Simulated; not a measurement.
# Cu2Cl2O2, a composed functional: a self-consistent calculation at fixed positions

Program: an electronic-structure code (development build), plane waves with its own PAW datasets. The cell is a known structure type with other elements put in, at an estimated volume. It was generated, and needn't be a real material.

## Input

Lengths are in Å, energies in eV and positions fractional. Keys for the starting density, mixing and convergence are left out.

```yaml
crystal:
  lattice:
    - [3.71561095, 0.0, 0.0]
    - [0.0, 3.31365864, 0.0]
    - [0.0, 0.0, 7.87238988]
  atoms:
    - { symbol: Cu, position: [0.0, 0.5, 0.122], spin: 1.0 }
    - { symbol: Cu, position: [0.5, 0.0, 0.878], spin: -1.0 }
    - { symbol: Cl, position: [0.0, 0.0, 0.32], spin: 0.0 }
    - { symbol: Cl, position: [0.5, 0.5, 0.68], spin: 0.0 }
    - { symbol: O, position: [0.0, 0.0, 0.935], spin: 0.0 }
    - { symbol: O, position: [0.5, 0.5, 0.065], spin: 0.0 }
kpoints:
  mp_grid: { grid: [5, 5, 3], shift: [0, 0, 0] }
magnetization:
  spin_polarized: true
scf:
  occupations: { method: fermi_dirac }
hamiltonian:
  pseudopotentials: { kind: paw }
  xc:
    exchange: pbe
    correlation: pbe
    exx: { coeff: 0.146, omega: 0.297 }
basis:
  ecutwfc: 420
```

## Result

- Free energy: -16539.5540 eV per cell, -2756.5923 eV per atom (its zero depends on the PAW datasets)
- Energy extrapolated to zero smearing: -16539.5446 eV per cell
- Valence electrons: 64
- k-points at the start of the run: 18
- Spin: collinear
- Total spin moment of the cell: about 0.0 μB

Electrons near each atom are the smooth valence density's integral over a sphere (radii in Å: Cu 1.40, Cl 1.28, O 0.95). The spheres may overlap, only waves up to 11 Å⁻¹ are summed, and the values aren't ionic charges. The spin moments are the program's own, from other spheres that don't overlap.

| Atom | Electrons | Spin moment, μB |
|---|---|---|
| Cu 1 | 18.97 | 0.84 |
| Cu 2 | 18.97 | -0.84 |
| Cl 3 | 6.20 | 0.24 |
| Cl 4 | 6.20 | -0.24 |
| O 5 | 5.59 | 0.16 |
| O 6 | 5.59 | -0.16 |

Long-wave Fourier components of the smooth valence density, as its integral over the cell times exp(-iG·r), in electrons:

| h k l | d, Å | Re | Im |
|---|---|---|---|
| 0 0 1 | 7.872 | 31.1 | 0.00 |
| 0 0 2 | 3.936 | 2.09 | 0.00 |
| 1 0 1 | 3.360 | 0.00 | -24.3 |
| 1 0 -1 | 3.360 | 0.00 | 24.3 |
| 0 1 1 | 3.054 | 0.00 | 17.1 |
| 0 1 -1 | 3.054 | 0.00 | -17.1 |
| 1 0 2 | 2.702 | 0.00 | -16.9 |
| 1 0 -2 | 2.702 | 0.00 | 16.9 |
| 0 0 3 | 2.624 | -9.79 | 0.00 |
| 0 1 2 | 2.535 | 0.00 | 36.1 |
| 0 1 -2 | 2.535 | 0.00 | -36.1 |
| 1 1 0 | 2.473 | -13.5 | 0.00 |
| 1 -1 0 | 2.473 | -13.5 | 0.00 |
| 1 1 1 | 2.359 | -13.5 | 0.00 |

This state isn't known to be the ground state.
